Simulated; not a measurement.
# Br2, r2SCAN: a self-consistent calculation at fixed positions

Program: an electronic-structure code (development build), plane waves with its own PAW datasets. The system is an isolated atom, molecule or cluster in a periodic box.

## Input

Lengths are in Å, energies in eV and positions fractional. Keys for the starting density, mixing and convergence are left out.

```yaml
crystal:
  lattice:
    - [9.470835, 0.0, 0.0]
    - [0.0, 11.254258, 0.0]
    - [0.0, 0.0, 10.925377]
  atoms:
    - { symbol: Br, position: [0.712541, 0.163816, 0.664486] }
    - { symbol: Br, position: [0.602175, 0.910396, 0.568826] }
kpoints:
  mp_grid: { grid: [1, 1, 1], shift: [0.0, 0.0, 0.0] }
magnetization:
  spin_polarized: false
scf:
  occupations: { method: fermi_dirac, width: 0.1324 }
  lower_state_search: "off"
hamiltonian:
  pseudopotentials: { kind: paw }
  xc: r2scan
basis:
  ecutwfc: 500
```

## Result

- Free energy: -5583.5064 eV per cell, -2791.7532 eV per atom (its zero depends on the PAW datasets)
- Energy extrapolated to zero smearing: -5583.3282 eV per cell
- Valence electrons: 14
- k-points at the start of the run: 1
- Spin: not polarised

Electrons near each atom are the smooth valence density's integral over a sphere (radii in Å: Br 1.40). The spheres may overlap, only waves up to 11 Å⁻¹ are summed, and the values aren't ionic charges.

| Atom | Electrons |
|---|---|
| Br 1 | 5.71 |
| Br 2 | 5.71 |

Long-wave Fourier components of the smooth valence density, as its integral over the cell times exp(-iG·r), in electrons:

| h k l | d, Å | Re | Im |
|---|---|---|---|
| 0 1 0 | 11.254 | 8.97 | -2.13 |
| 0 0 1 | 10.925 | -9.25 | 8.32 |
| 1 0 0 | 9.471 | -6.58 | 9.99 |
| 0 1 1 | 7.839 | -3.22 | 4.66 |
| 0 1 -1 | 7.839 | -9.41 | -5.14 |
| 1 1 0 | 7.246 | -1.72 | 4.73 |
| 1 -1 0 | 7.246 | -7.80 | 7.34 |
| 1 0 1 | 7.156 | -1.42 | -9.37 |
| 1 0 -1 | 7.156 | 11.4 | -2.98 |
| 1 1 1 | 6.039 | -0.56 | -1.39 |
| 1 1 -1 | 6.039 | 6.55 | -3.49 |
| 1 -1 1 | 6.039 | 0.90 | -10.9 |
| 1 -1 -1 | 6.039 | 8.13 | -0.18 |
| 0 2 0 | 5.627 | -0.14 | 0.07 |

This state isn't known to be the ground state.
